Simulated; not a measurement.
# SrBi2O6, HSE06: a self-consistent calculation at fixed positions

Program: an electronic-structure code (development build), plane waves with its own PAW datasets. The cell is strained, with displaced atoms. It was generated, and needn't be a real material.

## Input

Lengths are in Å, energies in eV and positions fractional. Keys for the starting density, mixing and convergence are left out.

```yaml
crystal:
  lattice:
    - [2.830903, 4.880113, -0.016203]
    - [-2.802963, 4.863982, -0.028539]
    - [0.01189, -0.024897, 5.408847]
  atoms:
    - { symbol: Sr, position: [0.015262, 0.997641, 0.000158] }
    - { symbol: Bi, position: [0.335747, 0.329889, 0.49506] }
    - { symbol: Bi, position: [0.667585, 0.657147, 0.493022] }
    - { symbol: O, position: [0.631566, 0.370535, 0.267847] }
    - { symbol: O, position: [0.007072, 0.623795, 0.283495] }
    - { symbol: O, position: [0.372109, 0.000919, 0.252082] }
    - { symbol: O, position: [0.984616, 0.383724, 0.731036] }
    - { symbol: O, position: [0.372108, 0.613636, 0.728865] }
    - { symbol: O, position: [0.623948, 0.005633, 0.719831] }
kpoints:
  mp_grid: { grid: [2, 2, 2], shift: [0, 0, 0] }
magnetization:
  spin_polarized: false
scf:
  occupations: { method: fermi_dirac }
hamiltonian:
  pseudopotentials: { kind: paw }
  xc: hse06
basis:
  ecutwfc: 420
```

## Result

The hybrid ran on the mesh above. Its free energy and density were then corrected to a 4×4×4 mesh, by adding the change that a PBE run showed between the two meshes.

- Free energy: -31746.5760 eV per cell, -3527.3973 eV per atom (its zero depends on the PAW datasets)
- Valence electrons: 76
- k-points at the start of the run: 8
- Spin: not polarised

Electrons near each atom are the smooth valence density's integral over a sphere (radii in Å: Sr 1.40, Bi 1.40, O 0.95). The spheres may overlap, only waves up to 11 Å⁻¹ are summed, and the values aren't ionic charges.

| Atom | Electrons |
|---|---|
| Sr 1 | 7.99 |
| Bi 2 | 12.95 |
| Bi 3 | 12.91 |
| O 4 | 5.65 |
| O 5 | 5.66 |
| O 6 | 5.61 |
| O 7 | 5.63 |
| O 8 | 5.64 |
| O 9 | 5.62 |

Long-wave Fourier components of the smooth valence density, as its integral over the cell times exp(-iG·r), in electrons:

| h k l | d, Å | Re | Im |
|---|---|---|---|
| 0 0 1 | 5.409 | -20.2 | -0.88 |
| 1 0 0 | 4.889 | -8.50 | -0.28 |
| 1 1 0 | 4.872 | -7.74 | -0.43 |
| 0 1 0 | 4.865 | -9.40 | -0.80 |
| 1 1 -1 | 3.637 | 15.5 | -1.60 |
| 0 1 -1 | 3.632 | 16.0 | 0.45 |
| 1 0 -1 | 3.628 | 15.1 | -1.50 |
| 1 0 1 | 3.626 | 14.3 | -0.89 |
| 1 1 1 | 3.603 | 14.3 | -0.83 |
| 0 1 1 | 3.602 | 16.1 | -0.18 |
| 2 1 0 | 2.821 | 7.56 | -0.75 |
| 1 -1 0 | 2.817 | 5.83 | -1.77 |
| 1 2 0 | 2.807 | 6.23 | 0.33 |
| 0 0 2 | 2.704 | -5.92 | 0.15 |

This state isn't known to be the ground state.
